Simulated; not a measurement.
# LaI6Cs2, PBE: a self-consistent calculation at fixed positions

Program: an electronic-structure code (development build), plane waves with its own PAW datasets. The cell is a known structure type with other elements put in, then strained and with its atoms displaced. It was generated, and needn't be a real material.

## Input

Lengths are in Å, energies in eV and positions fractional. Keys for the starting density, mixing and convergence are left out.

```yaml
crystal:
  lattice:
    - [8.545317, -0.188652, -0.045809]
    - [-4.436036, 7.210345, 0.228452]
    - [-0.036328, 0.188218, 6.885808]
  atoms:
    - { symbol: La, position: [0.011289, 0.018154, 0.004708] }
    - { symbol: I, position: [0.177369, 0.809715, 0.259072] }
    - { symbol: I, position: [0.190663, 0.371859, 0.245127] }
    - { symbol: I, position: [0.647968, 0.832726, 0.252332] }
    - { symbol: I, position: [0.820823, 0.172805, 0.735622] }
    - { symbol: I, position: [0.344593, 0.173404, 0.750755] }
    - { symbol: I, position: [0.851687, 0.671941, 0.715327] }
    - { symbol: Cs, position: [0.339889, 0.669401, 0.758216] }
    - { symbol: Cs, position: [0.669868, 0.336953, 0.245515] }
kpoints:
  mp_grid: { grid: [3, 3, 3], shift: [0.5, 0.0, 0.0] }
magnetization:
  spin_polarized: false
scf:
  occupations: { method: fermi_dirac }
  lower_state_search: "off"
hamiltonian:
  pseudopotentials: { kind: paw }
  xc: pbe
basis:
  ecutwfc: 420
```

## Result

- Free energy: -62680.8328 eV per cell, -6964.5370 eV per atom (its zero depends on the PAW datasets)
- Energy extrapolated to zero smearing: -62680.7077 eV per cell
- Valence electrons: 131
- k-points at the start of the run: 14
- Spin: not polarised

Electrons near each atom are the smooth valence density's integral over a sphere (radii in Å: La 1.40, I 1.40, Cs 1.40). The spheres may overlap, only waves up to 11 Å⁻¹ are summed, and the values aren't ionic charges.

| Atom | Electrons |
|---|---|
| La 1 | 8.18 |
| I 2 | 15.09 |
| I 3 | 15.11 |
| I 4 | 15.10 |
| I 5 | 15.11 |
| I 6 | 15.13 |
| I 7 | 15.06 |
| Cs 8 | 6.67 |
| Cs 9 | 6.67 |

Long-wave Fourier components of the smooth valence density, as its integral over the cell times exp(-iG·r), in electrons:

| h k l | d, Å | Re | Im |
|---|---|---|---|
| 1 -1 0 | 7.467 | 8.83 | 2.09 |
| 1 0 0 | 7.178 | 11.9 | -2.72 |
| 0 1 0 | 7.103 | 11.3 | 2.02 |
| 0 0 1 | 6.877 | 3.99 | -0.62 |
| 1 -1 -1 | 5.154 | -11.3 | 0.87 |
| 0 1 1 | 5.085 | 24.7 | 0.60 |
| 1 0 1 | 5.019 | -11.8 | -1.19 |
| 1 -1 1 | 4.968 | 25.4 | 4.85 |
| 1 0 -1 | 4.915 | 20.5 | -6.91 |
| 0 1 -1 | 4.808 | -10.6 | -7.49 |
| 2 -1 0 | 4.269 | -8.78 | -4.48 |
| 1 -2 0 | 4.221 | -8.07 | 1.70 |
| 1 1 0 | 4.065 | -8.64 | 6.48 |
| 2 -2 0 | 3.733 | -33.6 | -0.35 |

This state isn't known to be the ground state.
